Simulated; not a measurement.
# Li9Al3, r2SCAN: a self-consistent calculation at fixed positions

Program: an electronic-structure code (development build), plane waves with its own PAW datasets. The cell is a known structure type with other elements put in, at an estimated volume. It was generated, and needn't be a real material.

## Input

Lengths are in Å, energies in eV and positions fractional. Keys for the starting density, mixing and convergence are left out.

```yaml
crystal:
  lattice:
    - [4.776495, 0.0, 0.0]
    - [-2.388247, 4.136567, 0.0]
    - [-2.388247, 1.378856, 7.614436]
  atoms:
    - { symbol: Li, position: [0.595, 0.405, 0.246] }
    - { symbol: Li, position: [0.595, 0.944, 0.246] }
    - { symbol: Li, position: [0.056, 0.405, 0.246] }
    - { symbol: Li, position: [0.405, 0.595, 0.754] }
    - { symbol: Li, position: [0.944, 0.595, 0.754] }
    - { symbol: Li, position: [0.405, 0.056, 0.754] }
    - { symbol: Li, position: [0.334, 0.666, 0.002] }
    - { symbol: Li, position: [0.666, 0.334, 0.998] }
    - { symbol: Al, position: [0.0, 0.0, 0.0] }
    - { symbol: Li, position: [0.5, 0.5, 0.5] }
    - { symbol: Al, position: [0.142, 0.858, 0.426] }
    - { symbol: Al, position: [0.858, 0.142, 0.574] }
kpoints:
  mp_grid: { grid: [5, 5, 3], shift: [0.5, 0.5, 0.5] }
magnetization:
  spin_polarized: false
scf:
  occupations: { method: fermi_dirac, width: 0.0405 }
  lower_state_search: "off"
hamiltonian:
  pseudopotentials: { kind: paw }
  xc: r2scan
basis:
  ecutwfc: 500
```

## Result

- Free energy: -3463.9670 eV per cell, -288.6639 eV per atom (its zero depends on the PAW datasets)
- Energy extrapolated to zero smearing: -3463.9514 eV per cell
- Valence electrons: 36
- k-points at the start of the run: 24
- Spin: not polarised

Electrons near each atom are the smooth valence density's integral over a sphere (radii in Å: Li 1.40, Al 1.40). The spheres may overlap, only waves up to 11 Å⁻¹ are summed, and the values aren't ionic charges.

| Atom | Electrons |
|---|---|
| Li 1 | 3.05 |
| Li 2 | 3.05 |
| Li 3 | 3.05 |
| Li 4 | 3.05 |
| Li 5 | 3.05 |
| Li 6 | 3.05 |
| Li 7 | 3.06 |
| Li 8 | 3.06 |
| Al 9 | 1.93 |
| Li 10 | 3.02 |
| Al 11 | 1.99 |
| Al 12 | 1.99 |

Long-wave Fourier components of the smooth valence density, as its integral over the cell times exp(-iG·r), in electrons:

| h k l | d, Å | Re | Im |
|---|---|---|---|
| 0 0 1 | 7.614 | 1.26 | 0.00 |
| 0 1 0 | 4.070 | -4.80 | 0.00 |
| 1 -1 -1 | 4.070 | -4.80 | 0.00 |
| 1 0 0 | 4.070 | -4.80 | 0.00 |
| 0 1 1 | 3.889 | -2.69 | 0.00 |
| 1 0 -1 | 3.889 | -2.69 | 0.00 |
| 1 -1 0 | 3.889 | -2.69 | 0.00 |
| 0 0 2 | 3.807 | -3.93 | 0.00 |
| 0 1 -1 | 3.350 | 2.32 | 0.00 |
| 1 0 1 | 3.350 | 2.32 | 0.00 |
| 1 -1 -2 | 3.350 | 2.32 | 0.00 |
| 0 1 2 | 3.066 | -0.82 | 0.00 |
| 1 -1 1 | 3.066 | -0.83 | 0.00 |
| 1 0 -2 | 3.066 | -0.82 | 0.00 |

This state isn't known to be the ground state.
